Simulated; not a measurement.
# O4Bi2IEr, PBE: a self-consistent calculation at fixed positions

Program: an electronic-structure code (development build), plane waves with its own PAW datasets. The cell is strained, with displaced atoms. It was generated, and needn't be a real material.

## Input

Lengths are in Å, energies in eV and positions fractional. Keys for the starting density, mixing and convergence are left out.

```yaml
crystal:
  lattice:
    - [3.854592, 0.001873, 0.001092]
    - [0.001873, 3.8609, -0.002281]
    - [0.002681, -0.005604, 9.473606]
  atoms:
    - { symbol: O, position: [0.038487, 0.54287, 0.130902] }
    - { symbol: O, position: [0.480975, 0.029769, 0.115859] }
    - { symbol: O, position: [0.953361, 0.49742, 0.862838] }
    - { symbol: O, position: [0.502146, 0.045262, 0.839973] }
    - { symbol: Bi, position: [0.517108, 0.474704, 0.263641] }
    - { symbol: Bi, position: [0.518321, 0.470947, 0.741285] }
    - { symbol: I, position: [0.032582, 0.975347, 0.486331] }
    - { symbol: Er, position: [0.919348, 0.999328, 0.988468] }
kpoints:
  mp_grid: { grid: [5, 5, 2], shift: [0.0, 0.0, 0.0] }
magnetization:
  spin_polarized: false
scf:
  occupations: { method: fermi_dirac }
  lower_state_search: "off"
hamiltonian:
  pseudopotentials: { kind: paw }
  xc: pbe
basis:
  ecutwfc: 420
```

## Result

- Free energy: -46663.6388 eV per cell, -5832.9549 eV per atom (its zero depends on the PAW datasets)
- Energy extrapolated to zero smearing: -46663.3347 eV per cell
- Valence electrons: 93
- k-points at the start of the run: 26
- Spin: not polarised

Electrons near each atom are the smooth valence density's integral over a sphere (radii in Å: O 0.95, Bi 1.40, I 1.40, Er 1.40). The spheres may overlap, only waves up to 11 Å⁻¹ are summed, and the values aren't ionic charges.

| Atom | Electrons |
|---|---|
| O 1 | 5.63 |
| O 2 | 5.67 |
| O 3 | 5.75 |
| O 4 | 5.84 |
| Bi 5 | 12.66 |
| Bi 6 | 13.12 |
| I 7 | 15.13 |
| Er 8 | 20.26 |

Long-wave Fourier components of the smooth valence density, as its integral over the cell times exp(-iG·r), in electrons:

| h k l | d, Å | Re | Im |
|---|---|---|---|
| 0 0 1 | 9.474 | 18.2 | 1.35 |
| 0 0 2 | 4.737 | 6.37 | 5.00 |
| 0 1 0 | 3.861 | 9.40 | -2.42 |
| 1 0 0 | 3.855 | 6.82 | 7.45 |
| 0 1 -1 | 3.577 | 3.76 | -2.84 |
| 0 1 1 | 3.574 | 7.62 | -1.42 |
| 1 0 1 | 3.571 | 0.92 | 8.84 |
| 1 0 -1 | 3.570 | 7.34 | 10.5 |
| 0 0 3 | 3.158 | -7.01 | -3.35 |
| 0 1 -2 | 2.994 | 37.7 | 1.72 |
| 0 1 2 | 2.991 | 40.5 | 7.24 |
| 1 0 2 | 2.991 | 34.4 | 6.40 |
| 1 0 -2 | 2.989 | 41.8 | -0.35 |
| 1 1 0 | 2.729 | 19.2 | 9.33 |

This state isn't known to be the ground state.
